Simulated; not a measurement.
# CsS2, r2SCAN: a self-consistent calculation at fixed positions

Program: an electronic-structure code (development build), plane waves with its own PAW datasets. The cell is a crystal's, with a point defect. It was generated, and needn't be a real material.

## Input

Lengths are in Å, energies in eV and positions fractional. Keys for the starting density, mixing and convergence are left out.

```yaml
crystal:
  lattice:
    - [2.034291, 3.501739, -0.045266]
    - [-2.018676, 3.492723, 0.006697]
    - [-2.125019, 1.117891, 7.997259]
  atoms:
    - { symbol: Cs, position: [0.053292, 0.877538, 0.039455] }
    - { symbol: S, position: [0.177002, 0.604201, 0.656583] }
    - { symbol: S, position: [0.787117, 0.422054, 0.323739] }
kpoints:
  mp_grid: { grid: [5, 5, 3], shift: [0.0, 0.0, 0.5] }
magnetization:
  spin_polarized: false
scf:
  occupations: { method: methfessel_paxton, width: 0.0141 }
  lower_state_search: "off"
hamiltonian:
  pseudopotentials: { kind: paw }
  xc: r2scan
basis:
  ecutwfc: 500
```

## Result

- Free energy: -7494.8898 eV per cell, -2498.2966 eV per atom (its zero depends on the PAW datasets)
- Energy extrapolated to zero smearing: -7494.8897 eV per cell
- Valence electrons: 21
- k-points at the start of the run: 38
- Spin: not polarised

Electrons near each atom are the smooth valence density's integral over a sphere (radii in Å: Cs 1.40, S 1.32). The spheres may overlap, only waves up to 11 Å⁻¹ are summed, and the values aren't ionic charges.

| Atom | Electrons |
|---|---|
| Cs 1 | 6.70 |
| S 2 | 4.75 |
| S 3 | 4.90 |

Long-wave Fourier components of the smooth valence density, as its integral over the cell times exp(-iG·r), in electrons:

| h k l | d, Å | Re | Im |
|---|---|---|---|
| 0 0 1 | 7.975 | 1.69 | -2.18 |
| 0 0 2 | 3.988 | 0.21 | -2.59 |
| 0 1 1 | 3.471 | 3.01 | 1.99 |
| 1 1 0 | 3.466 | 4.89 | 1.60 |
| 1 0 0 | 3.462 | 5.71 | -0.96 |
| 1 0 -1 | 3.396 | -2.21 | -0.64 |
| 1 1 1 | 3.347 | -2.09 | 0.17 |
| 0 1 0 | 3.344 | -2.44 | 2.93 |
| 0 1 2 | 3.043 | 7.50 | 1.04 |
| 1 1 -1 | 3.033 | 6.22 | 1.81 |
| 1 0 1 | 2.993 | 5.79 | -1.07 |
| 1 0 -2 | 2.869 | 5.51 | 0.33 |
| 1 1 2 | 2.809 | 5.64 | 0.39 |
| 0 1 -1 | 2.803 | 5.23 | 1.55 |

This state isn't known to be the ground state.
